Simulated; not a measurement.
# Ga2Se3Tl2, r2SCAN: a self-consistent calculation at fixed positions

Program: an electronic-structure code (development build), plane waves with its own PAW datasets. The cell is a crystal's, with a point defect. It was generated, and needn't be a real material.

## Input

Lengths are in Å, energies in eV and positions fractional. Keys for the starting density, mixing and convergence are left out.

```yaml
crystal:
  lattice:
    - [0.021883, -0.039707, 6.582807]
    - [3.986242, -4.039665, 3.329214]
    - [3.949611, 4.024917, -3.302346]
  atoms:
    - { symbol: Ga, position: [0.753713, 0.516859, 0.481767] }
    - { symbol: Ga, position: [0.252734, 0.489073, 0.490871] }
    - { symbol: Se, position: [0.65716, 0.514193, 0.835509] }
    - { symbol: Se, position: [0.147477, 0.150907, 0.474226] }
    - { symbol: Se, position: [0.322521, 0.514978, 0.156745] }
    - { symbol: Tl, position: [0.226692, 0.005649, 0.969662] }
    - { symbol: Tl, position: [0.748649, 0.016336, 0.007076] }
kpoints:
  mp_grid: { grid: [4, 3, 3], shift: [0.5, 0.0, 0.5] }
magnetization:
  spin_polarized: false
scf:
  occupations: { method: fermi_dirac }
  lower_state_search: "off"
hamiltonian:
  pseudopotentials: { kind: paw }
  xc: r2scan
basis:
  ecutwfc: 500
```

## Result

- Free energy: -46934.1961 eV per cell, -6704.8852 eV per atom (its zero depends on the PAW datasets)
- Energy extrapolated to zero smearing: -46934.1699 eV per cell
- Valence electrons: 100
- k-points at the start of the run: 18
- Spin: not polarised

Electrons near each atom are the smooth valence density's integral over a sphere (radii in Å: Ga 1.40, Se 1.40, Tl 1.40). The spheres may overlap, only waves up to 11 Å⁻¹ are summed, and the values aren't ionic charges.

| Atom | Electrons |
|---|---|
| Ga 1 | 11.78 |
| Ga 2 | 11.78 |
| Se 3 | 14.95 |
| Se 4 | 15.00 |
| Se 5 | 15.00 |
| Tl 6 | 11.14 |
| Tl 7 | 11.14 |

Long-wave Fourier components of the smooth valence density, as its integral over the cell times exp(-iG·r), in electrons:

| h k l | d, Å | Re | Im |
|---|---|---|---|
| 0 1 0 | 5.653 | -21.7 | -9.90 |
| 0 0 1 | 5.632 | -0.77 | -2.33 |
| 1 1 -1 | 5.120 | -4.35 | 12.8 |
| 1 1 0 | 5.083 | 9.64 | -13.5 |
| 1 0 0 | 5.059 | -3.92 | -11.8 |
| 1 0 -1 | 5.050 | 4.88 | 12.8 |
| 0 1 -1 | 4.012 | 18.6 | 8.23 |
| 0 1 1 | 3.968 | 15.4 | 11.2 |
| 2 1 -1 | 3.291 | 0.99 | 4.88 |
| 1 2 -1 | 3.167 | 18.0 | 0.80 |
| 1 1 -2 | 3.152 | -33.6 | -6.51 |
| 1 2 0 | 3.148 | -16.6 | -2.54 |
| 1 0 1 | 3.132 | -27.3 | 6.10 |
| 1 -1 0 | 3.131 | 24.2 | 2.04 |

This state isn't known to be the ground state.
